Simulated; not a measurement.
# Eu2Ge2Se8Zn2, a composed functional: a self-consistent calculation at fixed positions

Program: an electronic-structure code (development build), plane waves with its own PAW datasets. The cell is a known structure type with other elements put in, at an estimated volume. It was generated, and needn't be a real material.

## Input

Lengths are in Å, energies in eV and positions fractional. Keys for the starting density, mixing and convergence are left out.

```yaml
crystal:
  lattice:
    - [-10.678481, 0.0, 0.0]
    - [0.0, -5.277171, 3.314028]
    - [0.0, 5.277171, 3.314028]
  atoms:
    - { symbol: Eu, position: [0.5, 0.64195, 0.64195], spin: 7.0 }
    - { symbol: Eu, position: [0.0, 0.64195, 0.64195], spin: -7.0 }
    - { symbol: Ge, position: [0.25, 0.93498, 0.37542] }
    - { symbol: Ge, position: [0.75, 0.37542, 0.93498] }
    - { symbol: Se, position: [0.25, 0.33542, 0.46238] }
    - { symbol: Se, position: [0.75, 0.46238, 0.33542] }
    - { symbol: Se, position: [0.42509, 0.71081, 0.17155] }
    - { symbol: Se, position: [0.57491, 0.17155, 0.71081] }
    - { symbol: Se, position: [0.07491, 0.71081, 0.17155] }
    - { symbol: Se, position: [0.92509, 0.17155, 0.71081] }
    - { symbol: Se, position: [0.75, 0.75185, 0.92877] }
    - { symbol: Se, position: [0.25, 0.92877, 0.75185] }
    - { symbol: Zn, position: [0.25, 0.3709, 0.03446] }
    - { symbol: Zn, position: [0.75, 0.03446, 0.3709] }
kpoints:
  mp_grid: { grid: [2, 3, 3], shift: [0.0, 0.0, 0.0] }
magnetization:
  spin_polarized: true
scf:
  occupations: { method: fermi_dirac }
hamiltonian:
  pseudopotentials: { kind: paw }
  xc: { exchange: b88, correlation: pbe }
basis:
  ecutwfc: 420
```

## Result

- Free energy: -76711.0276 eV per cell, -5479.3591 eV per atom (its zero depends on the PAW datasets)
- Energy extrapolated to zero smearing: -76710.9567 eV per cell
- Valence electrons: 214
- k-points at the start of the run: 8
- Spin: collinear

Electrons near each atom are the smooth valence density's integral over a sphere (radii in Å: Eu 1.40, Ge 1.40, Se 1.40, Zn 1.40). The spheres may overlap, only waves up to 11 Å⁻¹ are summed, and the values aren't ionic charges. The spin moments are the program's own, from other spheres that don't overlap.

| Atom | Electrons | Spin moment, μB |
|---|---|---|
| Eu 1 | 14.76 | 6.78 |
| Eu 2 | 14.76 | -6.78 |
| Ge 3 | 13.21 | 0.00 |
| Ge 4 | 13.21 | 0.00 |
| Se 5 | 15.06 | 0.00 |
| Se 6 | 15.06 | 0.00 |
| Se 7 | 15.04 | -0.01 |
| Se 8 | 15.04 | -0.01 |
| Se 9 | 15.04 | 0.01 |
| Se 10 | 15.04 | 0.01 |
| Se 11 | 15.10 | 0.00 |
| Se 12 | 15.10 | 0.00 |
| Zn 13 | 10.99 | 0.00 |
| Zn 14 | 10.99 | 0.00 |

Long-wave Fourier components of the smooth valence density, as its integral over the cell times exp(-iG·r), in electrons:

| h k l | d, Å | Re | Im |
|---|---|---|---|
| 0 0 1 | 5.613 | -13.5 | 15.3 |
| 0 1 0 | 5.613 | -13.5 | 15.3 |
| 2 0 0 | 5.339 | -40.7 | 0.00 |
| 0 1 -1 | 5.277 | -28.2 | 0.00 |
| 1 0 1 | 4.968 | -14.5 | 11.7 |
| 1 0 -1 | 4.968 | 14.5 | 11.7 |
| 1 1 0 | 4.968 | 14.5 | -11.7 |
| 1 -1 0 | 4.968 | -14.5 | -11.7 |
| 1 1 -1 | 4.731 | -7.64 | 0.00 |
| 1 -1 1 | 4.731 | 7.64 | 0.00 |
| 2 0 1 | 3.869 | -9.10 | 27.5 |
| 2 0 -1 | 3.869 | -9.10 | -27.5 |
| 2 1 0 | 3.869 | -9.10 | 27.5 |
| 2 -1 0 | 3.869 | -9.10 | -27.5 |

This state isn't known to be the ground state.
